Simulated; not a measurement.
# Ga3SbPd2, a composed functional: a self-consistent calculation at fixed positions

Program: an electronic-structure code (development build), plane waves with its own PAW datasets. The cell is a known structure type with other elements put in, then strained and with its atoms displaced. It was generated, and needn't be a real material.

## Input

Lengths are in Å, energies in eV and positions fractional. Keys for the starting density, mixing and convergence are left out.

```yaml
crystal:
  lattice:
    - [5.442748, 0.027952, 0.050921]
    - [-2.697167, 4.661618, -0.013337]
    - [0.039995, 0.010996, 4.150932]
  atoms:
    - { symbol: Ga, position: [0.507987, 0.998172, 0.477465] }
    - { symbol: Ga, position: [0.527704, 0.509147, 0.539258] }
    - { symbol: Ga, position: [0.006254, 0.469887, 0.492579] }
    - { symbol: Sb, position: [0.988667, 0.979088, 0.958067] }
    - { symbol: Pd, position: [0.312905, 0.65077, 0.983056] }
    - { symbol: Pd, position: [0.660948, 0.320956, 0.014754] }
kpoints:
  mp_grid: { grid: [4, 4, 4], shift: [0.0, 0.5, 0.5] }
magnetization:
  spin_polarized: false
scf:
  occupations: { method: cold, width: 0.0232 }
  lower_state_search: "off"
hamiltonian:
  pseudopotentials: { kind: paw }
  xc: { exchange: r2scan, correlation: pbe }
basis:
  ecutwfc: 500
```

## Result

- Free energy: -31839.1641 eV per cell, -5306.5274 eV per atom (its zero depends on the PAW datasets)
- Energy extrapolated to zero smearing: -31839.1640 eV per cell
- Valence electrons: 90
- k-points at the start of the run: 32
- Spin: not polarised

Electrons near each atom are the smooth valence density's integral over a sphere (radii in Å: Ga 1.40, Sb 1.40, Pd 1.40). The spheres may overlap, only waves up to 11 Å⁻¹ are summed, and the values aren't ionic charges.

| Atom | Electrons |
|---|---|
| Ga 1 | 12.19 |
| Ga 2 | 12.18 |
| Ga 3 | 12.17 |
| Sb 4 | 12.87 |
| Pd 5 | 17.48 |
| Pd 6 | 17.50 |

Long-wave Fourier components of the smooth valence density, as its integral over the cell times exp(-iG·r), in electrons:

| h k l | d, Å | Re | Im |
|---|---|---|---|
| 1 0 0 | 4.724 | -12.8 | 1.72 |
| 1 -1 0 | 4.683 | -14.8 | 1.28 |
| 0 1 0 | 4.675 | -14.3 | -1.12 |
| 0 0 1 | 4.150 | 7.87 | 3.63 |
| 1 0 1 | 3.148 | 8.21 | -0.82 |
| 1 -1 1 | 3.127 | 3.82 | 4.19 |
| 0 1 1 | 3.112 | 2.83 | 0.09 |
| 0 1 -1 | 3.096 | 7.95 | 2.24 |
| 1 0 -1 | 3.089 | 4.88 | -3.01 |
| 1 -1 -1 | 3.085 | 6.72 | -8.28 |
| 2 -1 0 | 2.721 | 21.6 | 5.49 |
| 1 1 0 | 2.717 | 20.4 | 2.39 |
| 1 -2 0 | 2.693 | 19.9 | -5.90 |
| 2 0 0 | 2.362 | 19.5 | -4.81 |

This state isn't known to be the ground state.
